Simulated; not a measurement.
# Al2N2LuFe2O4, PBE +U: a self-consistent calculation at fixed positions

Program: an electronic-structure code (development build), plane waves with its own PAW datasets. The cell is a stack of two films. It was generated, and needn't be a real material.

## Input

Lengths are in Å, energies in eV and positions fractional. Keys for the starting density, mixing and convergence are left out.

```yaml
crystal:
  lattice:
    - [3.240844, -0.114947, -0.06428]
    - [-1.719969, 2.828528, 0.021046]
    - [-0.284133, -0.056627, 14.67259]
  atoms:
    - { symbol: Al, position: [0.942773, 0.727578, 0.096933] }
    - { symbol: Al, position: [0.267753, 0.394995, 0.250281] }
    - { symbol: "N", position: [0.947776, 0.746455, 0.215697] }
    - { symbol: "N", position: [0.268208, 0.383692, 0.058303] }
    - { symbol: Lu, position: [0.737275, 0.296382, 0.954734] }
    - { symbol: Fe, position: [0.057474, 0.959083, 0.724762], spin: 4.0 }
    - { symbol: Fe, position: [0.730591, 0.295001, 0.538002], spin: -4.0 }
    - { symbol: O, position: [0.04653, 0.946109, 0.557802] }
    - { symbol: O, position: [0.727495, 0.282337, 0.706671] }
    - { symbol: O, position: [0.058239, 0.959164, 0.877945] }
    - { symbol: O, position: [0.72153, 0.295653, 0.391831] }
kpoints:
  mp_grid: { grid: [7, 6, 2], shift: [0.5, 0.0, 0.0] }
magnetization:
  spin_polarized: true
scf:
  occupations: { method: fermi_dirac }
hamiltonian:
  pseudopotentials: { kind: paw }
  xc: pbe
  hubbard:
    projectors: all-electron-ortho-atomic
    sites: [{ species: Fe, l: d, u_eff: 3.76 }]
basis:
  ecutwfc: 420
```

## Result

- Free energy: -27804.2731 eV per cell, -2527.6612 eV per atom (its zero depends on the PAW datasets)
- Energy extrapolated to zero smearing: -27804.2259 eV per cell
- Valence electrons: 97
- k-points at the start of the run: 44
- Spin: collinear
- Total spin moment of the cell: about -1.4 μB

Electrons near each atom are the smooth valence density's integral over a sphere (radii in Å: Al 1.40, N 1.02, Lu 1.40, Fe 1.40, O 0.95). The spheres may overlap, only waves up to 11 Å⁻¹ are summed, and the values aren't ionic charges. The spin moments are the program's own, from other spheres that don't overlap.

| Atom | Electrons | Spin moment, μB |
|---|---|---|
| Al 1 | 3.85 | 0.00 |
| Al 2 | 2.65 | 0.00 |
| N 3 | 5.19 | 0.00 |
| N 4 | 5.13 | 0.00 |
| Lu 5 | 23.56 | 0.00 |
| Fe 6 | 16.05 | 3.12 |
| Fe 7 | 15.88 | -3.62 |
| O 8 | 5.81 | -0.28 |
| O 9 | 5.81 | 0.07 |
| O 10 | 5.72 | 0.01 |
| O 11 | 5.37 | -0.63 |

Long-wave Fourier components of the smooth valence density, as its integral over the cell times exp(-iG·r), in electrons:

| h k l | d, Å | Re | Im |
|---|---|---|---|
| 0 0 1 | 14.664 | 6.17 | 23.3 |
| 0 0 2 | 7.332 | 17.0 | -1.55 |
| 0 0 3 | 4.888 | 9.23 | 12.4 |
| 0 0 4 | 3.666 | 21.6 | 15.2 |
| 0 0 5 | 2.933 | -9.88 | 33.0 |
| 1 -1 0 | 2.882 | -13.5 | -26.9 |
| 1 -1 -1 | 2.845 | -10.2 | 0.76 |
| 1 -1 1 | 2.812 | 8.78 | 4.93 |
| 0 1 0 | 2.766 | 6.08 | -27.6 |
| 0 1 -1 | 2.723 | -12.1 | -16.4 |
| 0 1 1 | 2.713 | 1.58 | 10.6 |
| 1 -1 -2 | 2.710 | -24.6 | 9.16 |
| 1 0 0 | 2.708 | 17.1 | 26.1 |
| 1 0 -1 | 2.681 | 2.33 | -11.1 |

This state isn't known to be the ground state.
